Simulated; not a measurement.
# Ag2HgSbSr2, a composed functional: a self-consistent calculation at fixed positions

Program: an electronic-structure code (development build), plane waves with its own PAW datasets. The cell is a crystal's, with a point defect. It was generated, and needn't be a real material.

## Input

Lengths are in Å, energies in eV and positions fractional. Keys for the starting density, mixing and convergence are left out.

```yaml
crystal:
  lattice:
    - [2.355028, 4.07298, -0.002271]
    - [-2.365591, 4.079078, -0.000989]
    - [-0.002297, -0.003373, 8.434297]
  atoms:
    - { symbol: Ag, position: [0.006713, 0.004151, 0.988252] }
    - { symbol: Ag, position: [0.000615, 0.995669, 0.502428] }
    - { symbol: Hg, position: [0.340027, 0.326514, 0.749005] }
    - { symbol: Sb, position: [0.671829, 0.672191, 0.247661] }
    - { symbol: Sr, position: [0.327493, 0.339343, 0.249847] }
    - { symbol: Sr, position: [0.655961, 0.67448, 0.748155] }
kpoints:
  mp_grid: { grid: [5, 5, 2], shift: [0.0, 0.5, 0.5] }
magnetization:
  spin_polarized: false
scf:
  occupations: { method: fermi_dirac }
  lower_state_search: "off"
hamiltonian:
  pseudopotentials: { kind: paw }
  xc: { exchange: r2scan, correlation: pbe }
basis:
  ecutwfc: 500
```

## Result

- Free energy: -42639.4342 eV per cell, -7106.5724 eV per atom (its zero depends on the PAW datasets)
- Energy extrapolated to zero smearing: -42639.3788 eV per cell
- Valence electrons: 93
- k-points at the start of the run: 25
- Spin: not polarised

Electrons near each atom are the smooth valence density's integral over a sphere (radii in Å: Ag 1.40, Hg 1.40, Sb 1.40, Sr 1.40). The spheres may overlap, only waves up to 11 Å⁻¹ are summed, and the values aren't ionic charges.

| Atom | Electrons |
|---|---|
| Ag 1 | 17.93 |
| Ag 2 | 17.93 |
| Hg 3 | 18.75 |
| Sb 4 | 13.36 |
| Sr 5 | 8.33 |
| Sr 6 | 8.22 |

Long-wave Fourier components of the smooth valence density, as its integral over the cell times exp(-iG·r), in electrons:

| h k l | d, Å | Re | Im |
|---|---|---|---|
| 0 0 1 | 8.434 | -0.05 | 6.35 |
| 0 0 2 | 4.217 | -9.35 | 1.10 |
| 0 1 0 | 4.090 | 11.8 | -3.55 |
| 1 0 0 | 4.080 | 10.4 | -4.21 |
| 1 1 0 | 4.076 | 10.2 | 3.35 |
| 0 1 1 | 3.680 | 12.2 | -0.65 |
| 0 1 -1 | 3.680 | -12.2 | -0.58 |
| 1 0 -1 | 3.675 | -11.7 | 1.62 |
| 1 0 1 | 3.672 | 11.7 | -2.42 |
| 1 1 -1 | 3.671 | 11.1 | -1.43 |
| 1 1 1 | 3.669 | -11.3 | -1.48 |
| 0 1 2 | 2.936 | 39.2 | 4.71 |
| 0 1 -2 | 2.936 | 38.7 | 1.32 |
| 1 0 -2 | 2.934 | 39.8 | 0.62 |

This state isn't known to be the ground state.
